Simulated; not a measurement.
# Mo2InB8Rb, PBE: a self-consistent calculation at fixed positions

Program: an electronic-structure code (development build), plane waves with its own PAW datasets. The cell is a known structure type with other elements put in, then strained and with its atoms displaced. It was generated, and needn't be a real material.

## Input

Lengths are in Å, energies in eV and positions fractional. Keys for the starting density, mixing and convergence are left out.

```yaml
crystal:
  lattice:
    - [5.657119, -0.008008, -0.024355]
    - [-2.835495, 4.915028, 0.007458]
    - [-0.031916, -0.007141, 7.427878]
  atoms:
    - { symbol: Mo, position: [0.325489, 0.668576, 0.238725] }
    - { symbol: Mo, position: [0.661567, 0.338329, 0.755967] }
    - { symbol: In, position: [0.011737, 0.003093, 0.984856] }
    - { symbol: B, position: [0.326628, 0.674862, 0.500771] }
    - { symbol: B, position: [0.6607, 0.329224, 0.500753] }
    - { symbol: Rb, position: [0.001316, 0.015113, 0.495757] }
    - { symbol: B, position: [0.137692, 0.300984, 0.169414] }
    - { symbol: B, position: [0.705659, 0.852924, 0.175295] }
    - { symbol: B, position: [0.156684, 0.852729, 0.178927] }
    - { symbol: B, position: [0.298868, 0.144687, 0.828398] }
    - { symbol: B, position: [0.853939, 0.69814, 0.827735] }
    - { symbol: B, position: [0.853694, 0.160824, 0.824932] }
kpoints:
  mp_grid: { grid: [4, 4, 3], shift: [0.5, 0.5, 0.0] }
magnetization:
  spin_polarized: false
scf:
  occupations: { method: fermi_dirac }
  lower_state_search: "off"
hamiltonian:
  pseudopotentials: { kind: paw }
  xc: pbe
basis:
  ecutwfc: 420
```

## Result

- Free energy: -19991.8971 eV per cell, -1665.9914 eV per atom (its zero depends on the PAW datasets)
- Energy extrapolated to zero smearing: -19991.7850 eV per cell
- Valence electrons: 74
- k-points at the start of the run: 24
- Spin: not polarised

Electrons near each atom are the smooth valence density's integral over a sphere (radii in Å: Mo 1.40, In 1.40, B 1.15, Rb 1.40). The spheres may overlap, only waves up to 11 Å⁻¹ are summed, and the values aren't ionic charges.

| Atom | Electrons |
|---|---|
| Mo 1 | 13.85 |
| Mo 2 | 13.90 |
| In 3 | 13.10 |
| B 4 | 2.41 |
| B 5 | 2.50 |
| Rb 6 | 7.60 |
| B 7 | 2.98 |
| B 8 | 2.83 |
| B 9 | 3.16 |
| B 10 | 3.24 |
| B 11 | 3.16 |
| B 12 | 3.01 |

Long-wave Fourier components of the smooth valence density, as its integral over the cell times exp(-iG·r), in electrons:

| h k l | d, Å | Re | Im |
|---|---|---|---|
| 0 0 1 | 7.428 | 7.29 | 0.92 |
| 0 1 0 | 4.911 | 7.07 | -0.65 |
| 1 -1 0 | 4.908 | 6.63 | -0.88 |
| 1 0 0 | 4.896 | 7.57 | -1.32 |
| 1 -1 -1 | 4.107 | -13.5 | -2.46 |
| 1 0 -1 | 4.104 | 26.2 | -0.89 |
| 0 1 -1 | 4.100 | -13.5 | 0.29 |
| 0 1 1 | 4.093 | 25.9 | 0.71 |
| 1 -1 1 | 4.083 | 26.3 | 1.17 |
| 1 0 1 | 4.072 | -13.1 | -0.93 |
| 0 0 2 | 3.714 | -7.64 | 1.39 |
| 1 0 -2 | 2.971 | 19.0 | -2.17 |
| 1 -1 -2 | 2.971 | 13.9 | -1.54 |
| 0 1 -2 | 2.965 | 14.2 | -2.62 |

This state isn't known to be the ground state.
